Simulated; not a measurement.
# Cu4O8H4, PBE +U: a self-consistent calculation at fixed positions

Program: an electronic-structure code (development build), plane waves with its own PAW datasets. The cell is a known structure type with other elements put in, at an estimated volume. It was generated, and needn't be a real material.

## Input

Lengths are in Å, energies in eV and positions fractional. Keys for the starting density, mixing and convergence are left out.

```yaml
crystal:
  lattice:
    - [10.08861795, 0.0, 0.0]
    - [0.0, 4.52833239, 0.0]
    - [0.0, 0.0, 3.05907675]
  atoms:
    - { symbol: Cu, position: [0.0, 0.29, 0.0], spin: 1.0 }
    - { symbol: Cu, position: [0.5, 0.29, 0.0], spin: 1.0 }
    - { symbol: Cu, position: [0.25, 0.71, 0.5], spin: -1.0 }
    - { symbol: Cu, position: [0.75, 0.71, 0.5], spin: -1.0 }
    - { symbol: O, position: [0.175, 0.475, 0.0] }
    - { symbol: O, position: [0.675, 0.475, 0.0] }
    - { symbol: O, position: [0.425, 0.525, 0.5] }
    - { symbol: O, position: [0.925, 0.525, 0.5] }
    - { symbol: O, position: [0.324, 0.007, 0.0] }
    - { symbol: O, position: [0.824, 0.007, 0.0] }
    - { symbol: O, position: [0.074, 0.993, 0.5] }
    - { symbol: O, position: [0.574, 0.993, 0.5] }
    - { symbol: H, position: [0.2645, 0.22, 0.0] }
    - { symbol: H, position: [0.7645, 0.22, 0.0] }
    - { symbol: H, position: [0.0145, 0.78, 0.5] }
    - { symbol: H, position: [0.5145, 0.78, 0.5] }
kpoints:
  mp_grid: { grid: [2, 4, 6], shift: [0.0, 0.0, 0.5] }
magnetization:
  spin_polarized: true
scf:
  occupations: { method: fermi_dirac }
hamiltonian:
  pseudopotentials: { kind: paw }
  xc: pbe
  hubbard:
    projectors: all-electron-ortho-atomic
    sites: [{ species: Cu, l: d, u_eff: 6.06 }]
    double_counting: amf
basis:
  ecutwfc: 420
```

## Result

- Free energy: -31094.2584 eV per cell, -1943.3912 eV per atom (its zero depends on the PAW datasets)
- Energy extrapolated to zero smearing: -31094.2437 eV per cell
- Valence electrons: 128
- k-points at the start of the run: 18
- Spin: collinear
- Total spin moment of the cell: about 0.0 μB

Electrons near each atom are the smooth valence density's integral over a sphere (radii in Å: Cu 1.40, O 0.95, H 0.66). The spheres may overlap, only waves up to 11 Å⁻¹ are summed, and the values aren't ionic charges. The spin moments are the program's own, from other spheres that don't overlap.

| Atom | Electrons | Spin moment, μB |
|---|---|---|
| Cu 1 | 18.59 | 0.99 |
| Cu 2 | 18.59 | 0.99 |
| Cu 3 | 18.59 | -0.99 |
| Cu 4 | 18.59 | -0.99 |
| O 5 | 5.63 | -0.11 |
| O 6 | 5.63 | -0.11 |
| O 7 | 5.63 | 0.11 |
| O 8 | 5.63 | 0.11 |
| O 9 | 5.64 | -0.06 |
| O 10 | 5.64 | -0.06 |
| O 11 | 5.64 | 0.06 |
| O 12 | 5.64 | 0.06 |
| H 13 | 0.78 | 0.00 |
| H 14 | 0.78 | 0.00 |
| H 15 | 0.78 | 0.00 |
| H 16 | 0.78 | 0.00 |

Long-wave Fourier components of the smooth valence density, as its integral over the cell times exp(-iG·r), in electrons:

| h k l | d, Å | Re | Im |
|---|---|---|---|
| 0 1 0 | 4.528 | -15.4 | 0.00 |
| 2 1 0 | 3.370 | -1.31 | -53.4 |
| 2 -1 0 | 3.370 | 1.31 | 53.4 |
| 2 0 1 | 2.616 | 32.7 | 0.09 |
| 2 0 -1 | 2.616 | 32.7 | 0.09 |
| 0 1 1 | 2.535 | 0.00 | -55.7 |
| 0 1 -1 | 2.535 | 0.00 | -55.7 |
| 4 0 0 | 2.522 | 44.8 | -0.61 |
| 2 1 1 | 2.265 | -12.8 | 22.4 |
| 2 1 -1 | 2.265 | -12.8 | 22.4 |
| 2 -1 1 | 2.265 | -12.8 | 22.4 |
| 2 -1 -1 | 2.265 | -12.8 | 22.4 |
| 0 2 0 | 2.264 | -17.2 | 0.00 |
| 4 1 0 | 2.203 | -11.5 | -25.8 |

This state isn't known to be the ground state.
